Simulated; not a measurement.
# Na2O8Pt6, a composed functional: a self-consistent calculation at fixed positions

Program: an electronic-structure code (development build), plane waves with its own PAW datasets. The cell is strained, with displaced atoms. It was generated, and needn't be a real material.

## Input

Lengths are in Å, energies in eV and positions fractional. Keys for the starting density, mixing and convergence are left out.

```yaml
crystal:
  lattice:
    - [5.665888, 0.005427, 0.001279]
    - [0.005427, 5.654273, -0.01424]
    - [0.001279, -0.01424, 5.647296]
  atoms:
    - { symbol: Na, position: [0.050198, 0.00401, 0.99804] }
    - { symbol: Na, position: [0.490603, 0.470953, 0.500607] }
    - { symbol: O, position: [0.254625, 0.233278, 0.248736] }
    - { symbol: O, position: [0.244675, 0.752365, 0.744588] }
    - { symbol: O, position: [0.758565, 0.750289, 0.244429] }
    - { symbol: O, position: [0.746855, 0.259687, 0.74655] }
    - { symbol: O, position: [0.742118, 0.752392, 0.742648] }
    - { symbol: O, position: [0.73451, 0.253123, 0.241875] }
    - { symbol: O, position: [0.262411, 0.220902, 0.745795] }
    - { symbol: O, position: [0.259158, 0.780036, 0.24652] }
    - { symbol: Pt, position: [0.250289, 0.009193, 0.520194] }
    - { symbol: Pt, position: [0.513011, 0.752347, 0.998859] }
    - { symbol: Pt, position: [0.739676, 0.983701, 0.491486] }
    - { symbol: Pt, position: [0.513112, 0.259243, 0.995712] }
    - { symbol: Pt, position: [0.008205, 0.49352, 0.755021] }
    - { symbol: Pt, position: [0.993817, 0.502047, 0.238906] }
kpoints:
  mp_grid: { grid: [3, 3, 3], shift: [0.5, 0.0, 0.5] }
magnetization:
  spin_polarized: false
scf:
  occupations: { method: fermi_dirac }
  lower_state_search: "off"
hamiltonian:
  pseudopotentials: { kind: paw }
  xc: { exchange: { pbe: 0.35, rpw86: 0.65 }, correlation: pbe }
basis:
  ecutwfc: 420
```

## Result

- Free energy: -82986.2254 eV per cell, -5186.6391 eV per atom (its zero depends on the PAW datasets)
- Energy extrapolated to zero smearing: -82986.1295 eV per cell
- Valence electrons: 174
- k-points at the start of the run: 14
- Spin: not polarised

Electrons near each atom are the smooth valence density's integral over a sphere (radii in Å: Na 1.40, O 0.95, Pt 1.40). The spheres may overlap, only waves up to 11 Å⁻¹ are summed, and the values aren't ionic charges.

| Atom | Electrons |
|---|---|
| Na 1 | 8.67 |
| Na 2 | 8.55 |
| O 3 | 5.74 |
| O 4 | 5.79 |
| O 5 | 5.85 |
| O 6 | 5.78 |
| O 7 | 5.79 |
| O 8 | 5.80 |
| O 9 | 5.95 |
| O 10 | 5.72 |
| Pt 11 | 17.92 |
| Pt 12 | 17.38 |
| Pt 13 | 17.36 |
| Pt 14 | 17.57 |
| Pt 15 | 17.23 |
| Pt 16 | 17.19 |

Long-wave Fourier components of the smooth valence density, as its integral over the cell times exp(-iG·r), in electrons:

| h k l | d, Å | Re | Im |
|---|---|---|---|
| 1 0 0 | 5.666 | -2.65 | -0.75 |
| 0 1 0 | 5.654 | 1.69 | -1.35 |
| 0 0 1 | 5.647 | 1.65 | 1.76 |
| 1 1 0 | 4.006 | -14.8 | -2.90 |
| 0 1 -1 | 4.006 | -14.5 | 0.07 |
| 1 0 1 | 4.001 | -6.33 | 0.20 |
| 1 0 -1 | 3.999 | -13.2 | 0.71 |
| 1 -1 0 | 3.998 | -10.4 | -6.30 |
| 0 1 1 | 3.986 | -12.5 | 0.78 |
| 1 1 -1 | 3.272 | 0.63 | -4.25 |
| 1 -1 1 | 3.269 | -2.02 | -1.28 |
| 1 1 1 | 3.262 | 3.25 | -3.67 |
| 1 -1 -1 | 3.257 | -2.31 | -1.28 |
| 2 0 0 | 2.833 | -1.44 | -7.84 |

This state isn't known to be the ground state.
